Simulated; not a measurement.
# Ba2CaMoH6, PBE: a self-consistent calculation at fixed positions

Program: an electronic-structure code (development build), plane waves with its own PAW datasets. The cell is a known structure type with other elements put in, then strained and with its atoms displaced. It was generated, and needn't be a real material.

## Input

Lengths are in Å, energies in eV and positions fractional. Keys for the starting density, mixing and convergence are left out.

```yaml
crystal:
  lattice:
    - [-0.007029, 4.176398, 4.18097]
    - [4.194934, -0.014104, 4.188045]
    - [4.189824, 4.178364, -0.008995]
  atoms:
    - { symbol: Ba, position: [0.253868, 0.258138, 0.255486] }
    - { symbol: Ba, position: [0.738464, 0.767937, 0.752376] }
    - { symbol: Ca, position: [0.013411, 0.027592, 0.988957] }
    - { symbol: Mo, position: [0.501585, 0.503569, 0.500892] }
    - { symbol: H, position: [0.728123, 0.321555, 0.233206] }
    - { symbol: H, position: [0.248229, 0.767476, 0.285576] }
    - { symbol: H, position: [0.29613, 0.709952, 0.73543] }
    - { symbol: H, position: [0.71263, 0.251072, 0.723637] }
    - { symbol: H, position: [0.294109, 0.290195, 0.718845] }
    - { symbol: H, position: [0.748498, 0.723478, 0.271239] }
kpoints:
  mp_grid: { grid: [4, 4, 4], shift: [0.5, 0.5, 0.0] }
magnetization:
  spin_polarized: false
scf:
  occupations: { method: cold, width: 0.159 }
  lower_state_search: "off"
hamiltonian:
  pseudopotentials: { kind: paw }
  xc: pbe
basis:
  ecutwfc: 420
```

## Result

- Free energy: -18769.8244 eV per cell, -1876.9824 eV per atom (its zero depends on the PAW datasets)
- Energy extrapolated to zero smearing: -18769.8244 eV per cell
- Valence electrons: 50
- k-points at the start of the run: 32
- Spin: not polarised

Electrons near each atom are the smooth valence density's integral over a sphere (radii in Å: Ba 1.40, Ca 1.40, Mo 1.40, H 0.66). The spheres may overlap, only waves up to 11 Å⁻¹ are summed, and the values aren't ionic charges.

| Atom | Electrons |
|---|---|
| Ba 1 | 7.40 |
| Ba 2 | 7.41 |
| Ca 3 | 8.48 |
| Mo 4 | 12.75 |
| H 5 | 0.67 |
| H 6 | 0.65 |
| H 7 | 0.67 |
| H 8 | 0.67 |
| H 9 | 0.70 |
| H 10 | 0.65 |

Long-wave Fourier components of the smooth valence density, as its integral over the cell times exp(-iG·r), in electrons:

| h k l | d, Å | Re | Im |
|---|---|---|---|
| 0 1 0 | 4.848 | -4.20 | -1.03 |
| 0 0 1 | 4.840 | -4.34 | 0.59 |
| 1 0 0 | 4.837 | -5.03 | -0.50 |
| 1 1 1 | 4.826 | -4.54 | -1.00 |
| 0 1 1 | 4.196 | 8.03 | -0.02 |
| 1 1 0 | 4.189 | 7.81 | -1.35 |
| 1 0 1 | 4.184 | 8.02 | -0.58 |
| 1 -1 0 | 2.967 | 18.5 | 0.86 |
| 0 1 -1 | 2.966 | 18.2 | -1.90 |
| 1 0 -1 | 2.965 | 18.4 | 0.16 |
| 1 2 1 | 2.964 | 18.0 | -3.05 |
| 1 1 2 | 2.959 | 18.4 | -1.92 |
| 2 1 1 | 2.955 | 18.2 | -2.27 |
| 0 2 1 | 2.532 | -0.92 | -1.08 |

This state isn't known to be the ground state.
